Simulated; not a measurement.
# MgAlF5, BLYP: a self-consistent calculation at fixed positions

Program: an electronic-structure code (development build), plane waves with its own PAW datasets. The cell is a known structure type with other elements put in, at an estimated volume, with no exact symmetry. It was generated, and needn't be a real material.

## Input

Lengths are in Å, energies in eV and positions fractional. Keys for the starting density, mixing and convergence are left out.

```yaml
crystal:
  lattice:
    - [-0.00433525, -0.03670617, 3.64464985]
    - [3.773234, -3.1841931, 1.84959595]
    - [3.74434244, 3.14475293, -1.85848855]
  atoms:
    - { symbol: Mg, position: [0.976267, 0.9963, 0.008597] }
    - { symbol: Al, position: [0.999225, 0.492695, 0.493125] }
    - { symbol: F, position: [0.007026, 0.73865, 0.742127] }
    - { symbol: F, position: [0.969122, 0.264501, 0.256031] }
    - { symbol: F, position: [0.486788, 0.503598, 0.488511] }
    - { symbol: F, position: [0.714343, 0.787182, 0.205413] }
    - { symbol: F, position: [0.29158, 0.211657, 0.784366] }
kpoints:
  mp_grid: { grid: [6, 4, 4], shift: [0.5, 0.0, 0.0] }
magnetization:
  spin_polarized: false
scf:
  occupations: { method: gaussian, width: 0.0152 }
  lower_state_search: "off"
hamiltonian:
  pseudopotentials: { kind: paw }
  xc: blyp
basis:
  ecutwfc: 420
```

## Result

- Free energy: -6532.9712 eV per cell, -933.2816 eV per atom (its zero depends on the PAW datasets)
- Energy extrapolated to zero smearing: -6532.9712 eV per cell
- Valence electrons: 48
- k-points at the start of the run: 48
- Spin: not polarised

Electrons near each atom are the smooth valence density's integral over a sphere (radii in Å: Mg 1.40, Al 1.40, F 0.96). The spheres may overlap, only waves up to 11 Å⁻¹ are summed, and the values aren't ionic charges.

| Atom | Electrons |
|---|---|
| Mg 1 | 9.19 |
| Al 2 | 4.53 |
| F 3 | 6.77 |
| F 4 | 6.80 |
| F 5 | 6.82 |
| F 6 | 6.77 |
| F 7 | 6.77 |

Long-wave Fourier components of the smooth valence density, as its integral over the cell times exp(-iG·r), in electrons:

| h k l | d, Å | Re | Im |
|---|---|---|---|
| 0 1 0 | 4.850 | 2.46 | 0.32 |
| 0 0 1 | 4.800 | 3.10 | -0.84 |
| 0 1 1 | 3.759 | 14.3 | 0.63 |
| 1 0 -1 | 3.282 | -1.08 | 2.03 |
| 1 1 0 | 3.276 | 1.26 | 1.80 |
| 1 1 -1 | 3.181 | 10.4 | 2.50 |
| 0 1 -1 | 3.146 | 14.6 | 0.14 |
| 1 0 0 | 3.126 | 10.4 | 1.49 |
| 1 2 0 | 2.432 | -10.3 | 0.59 |
| 0 2 0 | 2.425 | -6.74 | 0.24 |
| 1 0 -2 | 2.425 | -10.3 | 1.52 |
| 1 -1 -1 | 2.412 | -9.88 | 0.36 |
| 0 0 2 | 2.400 | -6.72 | -0.64 |
| 1 1 1 | 2.395 | -10.2 | -0.57 |

This state isn't known to be the ground state.
